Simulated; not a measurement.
# Sn8Ge4B, r2SCAN: a self-consistent calculation at fixed positions

Program: an electronic-structure code (development build), plane waves with its own PAW datasets. The cell is a crystal's, with a point defect. It was generated, and needn't be a real material.

## Input

Lengths are in Å, energies in eV and positions fractional. Keys for the starting density, mixing and convergence are left out.

```yaml
crystal:
  lattice:
    - [4.227792, -0.025749, -0.009483]
    - [2.17242, -7.891155, -4.20532]
    - [0.018609, 0.011409, -8.423384]
  atoms:
    - { symbol: Sn, position: [0.446342, 0.092334, 0.342835] }
    - { symbol: Sn, position: [0.441224, 0.106923, 0.819452] }
    - { symbol: Sn, position: [0.511107, 0.892584, 0.177712] }
    - { symbol: Sn, position: [0.556231, 0.895376, 0.681721] }
    - { symbol: Sn, position: [0.756348, 0.506563, 0.140077] }
    - { symbol: Sn, position: [0.737408, 0.502257, 0.625678] }
    - { symbol: Sn, position: [0.268483, 0.502921, 0.390404] }
    - { symbol: Sn, position: [0.223482, 0.499798, 0.889199] }
    - { symbol: Ge, position: [0.103394, 0.789251, 0.476961] }
    - { symbol: Ge, position: [0.085361, 0.791656, 0.979304] }
    - { symbol: Ge, position: [0.929351, 0.18641, 0.034129] }
    - { symbol: Ge, position: [0.900639, 0.188351, 0.535414] }
    - { symbol: B, position: [0.996596, 0.068289, 0.822835] }
kpoints:
  mp_grid: { grid: [5, 3, 3], shift: [0.0, 0.0, 0.5] }
magnetization:
  spin_polarized: false
scf:
  occupations: { method: fermi_dirac }
  lower_state_search: "off"
hamiltonian:
  pseudopotentials: { kind: paw }
  xc: r2scan
basis:
  ecutwfc: 500
```

## Result

- Free energy: -65667.8121 eV per cell, -5051.3702 eV per atom (its zero depends on the PAW datasets)
- Energy extrapolated to zero smearing: -65667.7049 eV per cell
- Valence electrons: 171
- k-points at the start of the run: 23
- Spin: not polarised

Electrons near each atom are the smooth valence density's integral over a sphere (radii in Å: Sn 1.40, Ge 1.40, B 1.15). The spheres may overlap, only waves up to 11 Å⁻¹ are summed, and the values aren't ionic charges.

| Atom | Electrons |
|---|---|
| Sn 1 | 12.35 |
| Sn 2 | 12.70 |
| Sn 3 | 12.31 |
| Sn 4 | 12.41 |
| Sn 5 | 12.21 |
| Sn 6 | 12.24 |
| Sn 7 | 12.25 |
| Sn 8 | 12.19 |
| Ge 9 | 12.75 |
| Ge 10 | 12.92 |
| Ge 11 | 12.76 |
| Ge 12 | 12.94 |
| B 13 | 3.04 |

Long-wave Fourier components of the smooth valence density, as its integral over the cell times exp(-iG·r), in electrons:

| h k l | d, Å | Re | Im |
|---|---|---|---|
| 0 1 0 | 7.883 | 8.81 | 1.79 |
| 0 0 1 | 7.438 | -1.00 | 2.63 |
| 0 1 1 | 7.421 | 3.97 | 3.48 |
| 0 1 -1 | 4.465 | -1.89 | -2.32 |
| 0 2 1 | 4.453 | 0.74 | 0.40 |
| 0 1 2 | 4.212 | -2.20 | 1.99 |
| 1 1 0 | 4.096 | -1.57 | -2.88 |
| 1 0 0 | 4.071 | 1.23 | -3.72 |
| 0 2 0 | 3.942 | 16.9 | -7.25 |
| 1 1 1 | 3.785 | -5.70 | -2.58 |
| 1 0 -1 | 3.772 | 8.14 | -4.25 |
| 0 0 2 | 3.719 | 18.7 | -0.60 |
| 0 2 2 | 3.710 | -16.1 | -1.31 |
| 1 2 1 | 3.425 | 3.44 | -2.18 |

This state isn't known to be the ground state.
